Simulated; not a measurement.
# YbOs2Si2, r2SCAN: a self-consistent calculation at fixed positions

Program: an electronic-structure code (development build), plane waves with its own PAW datasets. The cell is a crystal's, with a point defect. It was generated, and needn't be a real material.

## Input

Lengths are in Å, energies in eV and positions fractional. Keys for the starting density, mixing and convergence are left out.

```yaml
crystal:
  lattice:
    - [0.04505, 4.239477, -0.006065]
    - [4.024157, 0.04505, -0.01767]
    - [2.055249, 2.149349, -4.870856]
  atoms:
    - { symbol: Yb, position: [0.01928, 0.989379, 0.018415] }
    - { symbol: Os, position: [0.77555, 0.27328, 0.480119] }
    - { symbol: Si, position: [0.27303, 0.742587, 0.521268] }
    - { symbol: Si, position: [0.38631, 0.384492, 0.270533] }
    - { symbol: Os, position: [0.661236, 0.630575, 0.718711] }
kpoints:
  mp_grid: { grid: [5, 5, 4], shift: [0.5, 0.0, 0.0] }
magnetization:
  spin_polarized: false
scf:
  occupations: { method: fermi_dirac, width: 0.0402 }
  lower_state_search: standard
hamiltonian:
  pseudopotentials: { kind: paw }
  xc: r2scan
basis:
  ecutwfc: 500
```

## Result

- Free energy: -37879.0783 eV per cell, -7575.8157 eV per atom (its zero depends on the PAW datasets)
- Energy extrapolated to zero smearing: -37879.0679 eV per cell
- Valence electrons: 64
- k-points at the start of the run: 51
- Spin: not polarised

Electrons near each atom are the smooth valence density's integral over a sphere (radii in Å: Yb 1.40, Os 1.40, Si 1.40). The spheres may overlap, only waves up to 11 Å⁻¹ are summed, and the values aren't ionic charges.

| Atom | Electrons |
|---|---|
| Yb 1 | 22.08 |
| Os 2 | 15.52 |
| Si 3 | 4.04 |
| Si 4 | 4.02 |
| Os 5 | 15.54 |

Long-wave Fourier components of the smooth valence density, as its integral over the cell times exp(-iG·r), in electrons:

| h k l | d, Å | Re | Im |
|---|---|---|---|
| 0 0 1 | 4.859 | 2.26 | 6.46 |
| 1 0 1 | 3.889 | 9.04 | -20.1 |
| 1 0 0 | 3.881 | 12.7 | 15.4 |
| 0 1 1 | 3.729 | 11.0 | 0.87 |
| 0 1 0 | 3.706 | 7.76 | -0.99 |
| 1 1 1 | 2.950 | 16.2 | -1.73 |
| 1 -1 0 | 2.887 | 15.6 | -4.39 |
| 1 0 2 | 2.577 | 19.8 | -2.24 |
| 1 0 -1 | 2.570 | 20.3 | -4.51 |
| 0 1 2 | 2.534 | 22.8 | -12.1 |
| 1 1 2 | 2.531 | 20.8 | 2.08 |
| 1 1 0 | 2.513 | 20.3 | -9.60 |
| 0 1 -1 | 2.513 | 23.1 | 12.6 |
| 1 -1 -1 | 2.486 | 19.3 | -8.26 |

This state isn't known to be the ground state.
